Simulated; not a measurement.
# KNi2P2, r2SCAN0: a self-consistent calculation at fixed positions

Program: an electronic-structure code (development build), plane waves with its own PAW datasets. The cell is a known structure type with other elements put in, then strained and with its atoms displaced. It was generated, and needn't be a real material.

## Input

Lengths are in Å, energies in eV and positions fractional. Keys for the starting density, mixing and convergence are left out.

```yaml
crystal:
  lattice:
    - [-0.021971, 3.72614, -0.096069]
    - [3.811726, -0.021971, -0.018924]
    - [1.926513, 2.012686, -6.54881]
  atoms:
    - { symbol: K, position: [0.024657, 0.040089, 0.986265] }
    - { symbol: Ni, position: [0.742304, 0.249157, 0.48608] }
    - { symbol: Ni, position: [0.203229, 0.760168, 0.516239] }
    - { symbol: P, position: [0.346127, 0.360428, 0.274617] }
    - { symbol: P, position: [0.645798, 0.65068, 0.720435] }
kpoints:
  mp_grid: { grid: [4, 3, 2], shift: [0, 0, 0] }
magnetization:
  spin_polarized: false
scf:
  occupations: { method: fermi_dirac, width: 0.0738 }
hamiltonian:
  pseudopotentials: { kind: paw }
  xc: r2scan0
basis:
  ecutwfc: 500
```

## Result

The hybrid ran on the mesh above. Its free energy and density were then corrected to a 5×5×3 mesh, by adding the change that an r2SCAN run showed between the two meshes.

- Free energy: -14745.3954 eV per cell, -2949.0791 eV per atom (its zero depends on the PAW datasets)
- Valence electrons: 55
- k-points at the start of the run: 14
- Spin: not polarised

Electrons near each atom are the smooth valence density's integral over a sphere (radii in Å: K 1.40, Ni 1.38, P 1.39). The spheres may overlap, only waves up to 11 Å⁻¹ are summed, and the values aren't ionic charges.

| Atom | Electrons |
|---|---|
| K 1 | 7.91 |
| Ni 2 | 17.83 |
| Ni 3 | 17.91 |
| P 4 | 4.44 |
| P 5 | 4.63 |

Long-wave Fourier components of the smooth valence density, as its integral over the cell times exp(-iG·r), in electrons:

| h k l | d, Å | Re | Im |
|---|---|---|---|
| 0 0 1 | 6.485 | -27.3 | 0.89 |
| 0 1 1 | 3.667 | -1.44 | -0.78 |
| 0 1 0 | 3.647 | 3.66 | -1.38 |
| 1 0 1 | 3.627 | 1.58 | -0.70 |
| 1 0 0 | 3.531 | 6.50 | -0.34 |
| 0 0 2 | 3.242 | 29.1 | 0.38 |
| 1 0 2 | 2.894 | 5.67 | -0.06 |
| 0 1 2 | 2.874 | 13.4 | -0.66 |
| 0 1 -1 | 2.845 | 8.75 | -1.75 |
| 1 0 -1 | 2.753 | 1.29 | -2.11 |
| 1 -1 0 | 2.679 | -17.8 | -4.49 |
| 1 1 1 | 2.647 | -18.6 | -4.83 |
| 1 -1 1 | 2.502 | 28.0 | 5.50 |
| 1 1 2 | 2.489 | 28.3 | 2.18 |

This state isn't known to be the ground state.
